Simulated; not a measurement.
# Pb6Be6Br2Se2, a composed functional: a self-consistent calculation at fixed positions

Program: an electronic-structure code (development build), plane waves with its own PAW datasets. The cell is a known structure type with other elements put in, at an estimated volume. It was generated, and needn't be a real material.

## Input

Lengths are in Å, energies in eV and positions fractional. Keys for the starting density, mixing and convergence are left out.

```yaml
crystal:
  lattice:
    - [7.32081, 0.0, 0.0]
    - [0.0, 3.870162, 0.0]
    - [-2.102068, 0.0, 12.329995]
  atoms:
    - { symbol: Pb, position: [0.30009, 0.75, 0.93236] }
    - { symbol: Pb, position: [0.69991, 0.25, 0.06764] }
    - { symbol: Pb, position: [0.70456, 0.75, 0.78277] }
    - { symbol: Pb, position: [0.29544, 0.25, 0.21723] }
    - { symbol: Pb, position: [0.24951, 0.25, 0.54449] }
    - { symbol: Pb, position: [0.75049, 0.75, 0.45551] }
    - { symbol: Be, position: [0.94765, 0.25, 0.86714] }
    - { symbol: Be, position: [0.05235, 0.75, 0.13286] }
    - { symbol: Be, position: [0.95781, 0.25, 0.37251] }
    - { symbol: Be, position: [0.04219, 0.75, 0.62749] }
    - { symbol: Be, position: [0.40582, 0.25, 0.7685] }
    - { symbol: Be, position: [0.59418, 0.75, 0.2315] }
    - { symbol: Br, position: [0.3478, 0.75, 0.42093] }
    - { symbol: Br, position: [0.6522, 0.25, 0.57907] }
    - { symbol: Se, position: [0.628, 0.75, 0.9535] }
    - { symbol: Se, position: [0.372, 0.25, 0.0465] }
kpoints:
  mp_grid: { grid: [3, 5, 2], shift: [0.5, 0.0, 0.5] }
magnetization:
  spin_polarized: false
scf:
  occupations: { method: fermi_dirac }
  lower_state_search: "off"
hamiltonian:
  pseudopotentials: { kind: paw }
  xc: { exchange: r2scan, correlation: pbe }
basis:
  ecutwfc: 500
```

## Result

- Free energy: -88592.1221 eV per cell, -5537.0076 eV per atom (its zero depends on the PAW datasets)
- Energy extrapolated to zero smearing: -88592.0183 eV per cell
- Valence electrons: 142
- k-points at the start of the run: 9
- Spin: not polarised

Electrons near each atom are the smooth valence density's integral over a sphere (radii in Å: Pb 1.40, Be 1.31, Br 1.40, Se 1.40). The spheres may overlap, only waves up to 11 Å⁻¹ are summed, and the values aren't ionic charges.

| Atom | Electrons |
|---|---|
| Pb 1 | 12.44 |
| Pb 2 | 12.44 |
| Pb 3 | 12.27 |
| Pb 4 | 12.27 |
| Pb 5 | 12.10 |
| Pb 6 | 12.10 |
| Be 7 | 1.28 |
| Be 8 | 1.28 |
| Be 9 | 1.30 |
| Be 10 | 1.30 |
| Be 11 | 1.32 |
| Be 12 | 1.32 |
| Br 13 | 6.30 |
| Br 14 | 6.30 |
| Se 15 | 15.95 |
| Se 16 | 15.95 |

Long-wave Fourier components of the smooth valence density, as its integral over the cell times exp(-iG·r), in electrons:

| h k l | d, Å | Re | Im |
|---|---|---|---|
| 0 0 1 | 12.330 | 22.6 | 0.00 |
| 1 0 0 | 7.217 | -38.5 | 0.00 |
| 1 0 -1 | 6.742 | -6.50 | 0.00 |
| 0 0 2 | 6.165 | 40.7 | 0.00 |
| 1 0 1 | 5.817 | -36.6 | 0.00 |
| 1 0 -2 | 5.133 | -6.64 | 0.00 |
| 1 0 2 | 4.341 | -24.3 | 0.00 |
| 0 0 3 | 4.110 | -3.79 | 0.00 |
| 1 0 -3 | 3.861 | -33.2 | 0.00 |
| 0 1 1 | 3.692 | -22.0 | 0.00 |
| 0 1 -1 | 3.692 | 22.0 | 0.00 |
| 2 0 -1 | 3.631 | -11.8 | 0.00 |
| 2 0 0 | 3.608 | -47.4 | 0.00 |
| 1 1 0 | 3.411 | -28.1 | 0.00 |

This state isn't known to be the ground state.
